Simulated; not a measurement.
# AuAg5S8P2, a composed functional: a self-consistent calculation at fixed positions

Program: an electronic-structure code (development build), plane waves with its own PAW datasets. The cell is a crystal's, with a point defect. It was generated, and needn't be a real material.

## Input

Lengths are in Å, energies in eV and positions fractional. Keys for the starting density, mixing and convergence are left out.

```yaml
crystal:
  lattice:
    - [7.624864, -0.031708, 0.00253]
    - [-0.028437, 6.787935, 0.000164]
    - [0.002152, 0.000156, 6.488047]
  atoms:
    - { symbol: Au, position: [0.00413, 0.663413, 0.137097] }
    - { symbol: Ag, position: [0.487381, 0.327081, 0.583807] }
    - { symbol: S, position: [0.995697, 0.285127, 0.291719] }
    - { symbol: S, position: [0.491291, 0.7048, 0.772258] }
    - { symbol: S, position: [0.995407, 0.57115, 0.725077] }
    - { symbol: S, position: [0.501217, 0.420343, 0.220585] }
    - { symbol: S, position: [0.712473, 0.800592, 0.202011] }
    - { symbol: S, position: [0.793413, 0.165437, 0.705038] }
    - { symbol: S, position: [0.290317, 0.819491, 0.170673] }
    - { symbol: S, position: [0.222115, 0.157759, 0.67247] }
    - { symbol: Ag, position: [0.740553, 0.219387, 0.062544] }
    - { symbol: Ag, position: [0.777965, 0.774893, 0.556878] }
    - { symbol: Ag, position: [0.281592, 0.203001, 0.079475] }
    - { symbol: Ag, position: [0.21748, 0.792869, 0.568048] }
    - { symbol: P, position: [0.980239, 0.312361, 0.591782] }
    - { symbol: P, position: [0.5003, 0.690964, 0.092569] }
kpoints:
  mp_grid: { grid: [3, 3, 3], shift: [0.0, 0.0, 0.5] }
magnetization:
  spin_polarized: false
scf:
  occupations: { method: fermi_dirac, width: 0.0914 }
  lower_state_search: "off"
hamiltonian:
  pseudopotentials: { kind: paw }
  xc: { exchange: { pbe: 0.23, b88: 0.77 }, correlation: pbesol }
basis:
  ecutwfc: 420
```

## Result

- Free energy: -60044.8341 eV per cell, -3752.8021 eV per atom (its zero depends on the PAW datasets)
- Energy extrapolated to zero smearing: -60044.8332 eV per cell
- Valence electrons: 172
- k-points at the start of the run: 14
- Spin: not polarised

Electrons near each atom are the smooth valence density's integral over a sphere (radii in Å: Au 1.40, Ag 1.40, S 1.32, P 1.39). The spheres may overlap, only waves up to 11 Å⁻¹ are summed, and the values aren't ionic charges.

| Atom | Electrons |
|---|---|
| Au 1 | 17.78 |
| Ag 2 | 18.06 |
| S 3 | 5.60 |
| S 4 | 5.46 |
| S 5 | 5.66 |
| S 6 | 5.67 |
| S 7 | 5.75 |
| S 8 | 5.72 |
| S 9 | 5.71 |
| S 10 | 5.43 |
| Ag 11 | 18.09 |
| Ag 12 | 18.11 |
| Ag 13 | 18.02 |
| Ag 14 | 18.05 |
| P 15 | 5.99 |
| P 16 | 6.08 |

Long-wave Fourier components of the smooth valence density, as its integral over the cell times exp(-iG·r), in electrons:

| h k l | d, Å | Re | Im |
|---|---|---|---|
| 1 0 0 | 7.625 | 1.74 | -1.02 |
| 0 1 0 | 6.788 | -6.75 | -0.01 |
| 0 0 1 | 6.488 | -4.96 | -5.62 |
| 1 -1 0 | 5.091 | 0.03 | -26.8 |
| 1 1 0 | 5.049 | -0.16 | 19.8 |
| 1 0 1 | 4.943 | 4.60 | -7.32 |
| 1 0 -1 | 4.940 | 4.38 | 9.35 |
| 0 1 1 | 4.690 | -1.34 | -21.4 |
| 0 1 -1 | 4.690 | 4.32 | -26.3 |
| 1 -1 1 | 4.006 | -16.8 | 8.62 |
| 1 -1 -1 | 4.004 | -11.6 | 1.29 |
| 1 1 1 | 3.986 | -4.43 | 2.90 |
| 1 1 -1 | 3.984 | -8.04 | -12.4 |
| 2 0 0 | 3.812 | -20.3 | 6.85 |

This state isn't known to be the ground state.
